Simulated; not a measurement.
# Au2, PBE: a self-consistent calculation at fixed positions

Program: an electronic-structure code (development build), plane waves with its own PAW datasets. The system is an isolated atom, molecule or cluster in a periodic box.

## Input

Lengths are in Å, energies in eV and positions fractional. Keys for the starting density, mixing and convergence are left out.

```yaml
crystal:
  lattice:
    - [11.266234, 0.0, 0.0]
    - [0.0, 8.218823, 0.0]
    - [0.0, 0.0, 8.332513]
  atoms:
    - { symbol: Au, position: [0.77017, 0.021735, 0.131924] }
    - { symbol: Au, position: [0.538521, 0.727593, 0.233311] }
kpoints:
  mp_grid: { grid: [1, 1, 1], shift: [0.0, 0.0, 0.0] }
magnetization:
  spin_polarized: false
scf:
  occupations: { method: fermi_dirac }
  lower_state_search: "off"
hamiltonian:
  pseudopotentials: { kind: paw }
  xc: pbe
basis:
  ecutwfc: 420
```

## Result

- Free energy: -26293.3080 eV per cell, -13146.6540 eV per atom (its zero depends on the PAW datasets)
- Energy extrapolated to zero smearing: -26293.2963 eV per cell
- Valence electrons: 38
- k-points at the start of the run: 1
- Spin: not polarised

Electrons near each atom are the smooth valence density's integral over a sphere (radii in Å: Au 1.40). The spheres may overlap, only waves up to 11 Å⁻¹ are summed, and the values aren't ionic charges.

| Atom | Electrons |
|---|---|
| Au 1 | 17.53 |
| Au 2 | 17.53 |

Long-wave Fourier components of the smooth valence density, as its integral over the cell times exp(-iG·r), in electrons:

| h k l | d, Å | Re | Im |
|---|---|---|---|
| 1 0 0 | 11.266 | -15.5 | 22.6 |
| 0 0 1 | 8.332 | 13.8 | -30.7 |
| 0 1 0 | 8.219 | 15.1 | 15.2 |
| 1 0 1 | 6.699 | 16.3 | 26.8 |
| 1 0 -1 | 6.699 | -16.9 | -3.04 |
| 1 1 0 | 6.640 | 2.55 | -0.47 |
| 1 -1 0 | 6.640 | 6.20 | 32.9 |
| 0 1 1 | 5.851 | 25.5 | -9.58 |
| 0 1 -1 | 5.851 | -3.84 | 10.1 |
| 2 0 0 | 5.633 | -1.41 | -3.64 |
| 1 1 1 | 5.193 | -1.82 | 7.39 |
| 1 1 -1 | 5.193 | 7.00 | 10.1 |
| 1 -1 1 | 5.193 | 27.0 | 6.53 |
| 1 -1 -1 | 5.193 | -26.0 | 18.1 |

This state isn't known to be the ground state.
